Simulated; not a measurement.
# BaGa4, a composed functional: a self-consistent calculation at fixed positions

Program: an electronic-structure code (development build), plane waves with its own PAW datasets. The cell is a crystal's, with a point defect. It was generated, and needn't be a real material.

## Input

Lengths are in Å, energies in eV and positions fractional. Keys for the starting density, mixing and convergence are left out.

```yaml
crystal:
  lattice:
    - [0.009837, 4.688424, 0.021261]
    - [4.541704, 0.009837, -0.002201]
    - [2.278379, 2.32393, -5.465501]
  atoms:
    - { symbol: Ba, position: [0.760455, 0.237482, 0.505887] }
    - { symbol: Ga, position: [0.283789, 0.758519, 0.492953] }
    - { symbol: Ga, position: [0.399999, 0.400382, 0.253528] }
    - { symbol: Ga, position: [0.562215, 0.59293, 0.781872] }
    - { symbol: Ga, position: [0.004283, 0.995903, 0.007491] }
kpoints:
  mp_grid: { grid: [3, 3, 2], shift: [0, 0, 0] }
magnetization:
  spin_polarized: false
scf:
  occupations: { method: fermi_dirac }
hamiltonian:
  pseudopotentials: { kind: paw }
  xc: { exchange: pbe, correlation: pbe, exx: { coeff: 0.058 } }
basis:
  ecutwfc: 420
```

## Result

The hybrid ran on the mesh above. Its free energy and density were then corrected to a 4×4×4 mesh, by adding the change that a PBE run showed between the two meshes.

- Free energy: -21080.9079 eV per cell, -4216.1816 eV per atom (its zero depends on the PAW datasets)
- Valence electrons: 62
- k-points at the start of the run: 10
- Spin: not polarised

Electrons near each atom are the smooth valence density's integral over a sphere (radii in Å: Ba 1.40, Ga 1.40). The spheres may overlap, only waves up to 11 Å⁻¹ are summed, and the values aren't ionic charges.

| Atom | Electrons |
|---|---|
| Ba 1 | 7.65 |
| Ga 2 | 12.02 |
| Ga 3 | 12.11 |
| Ga 4 | 12.06 |
| Ga 5 | 11.58 |

Long-wave Fourier components of the smooth valence density, as the integral over the cell of the density times exp(-iG·r), in electrons:

| h k l | d, Å | Re | Im |
|---|---|---|---|
| 0 0 1 | 5.475 | -5.02 | -1.01 |
| 1 0 0 | 4.324 | -9.75 | -7.26 |
| 1 0 1 | 4.296 | -0.21 | 4.02 |
| 0 1 1 | 4.197 | -3.26 | -4.09 |
| 0 1 0 | 4.194 | -5.85 | 4.99 |
| 1 1 1 | 3.269 | 14.0 | 2.22 |
| 1 -1 0 | 3.255 | 15.0 | 3.37 |
| 1 0 -1 | 2.893 | 18.1 | 7.21 |
| 1 0 2 | 2.867 | 21.7 | -8.12 |
| 0 1 2 | 2.846 | 20.7 | 2.60 |
| 0 1 -1 | 2.844 | 16.1 | -3.90 |
| 1 1 0 | 2.814 | 27.6 | -1.20 |
| 1 -1 -1 | 2.807 | 23.2 | -1.46 |
| 1 1 2 | 2.800 | 15.3 | -2.14 |

This state isn't known to be the ground state.
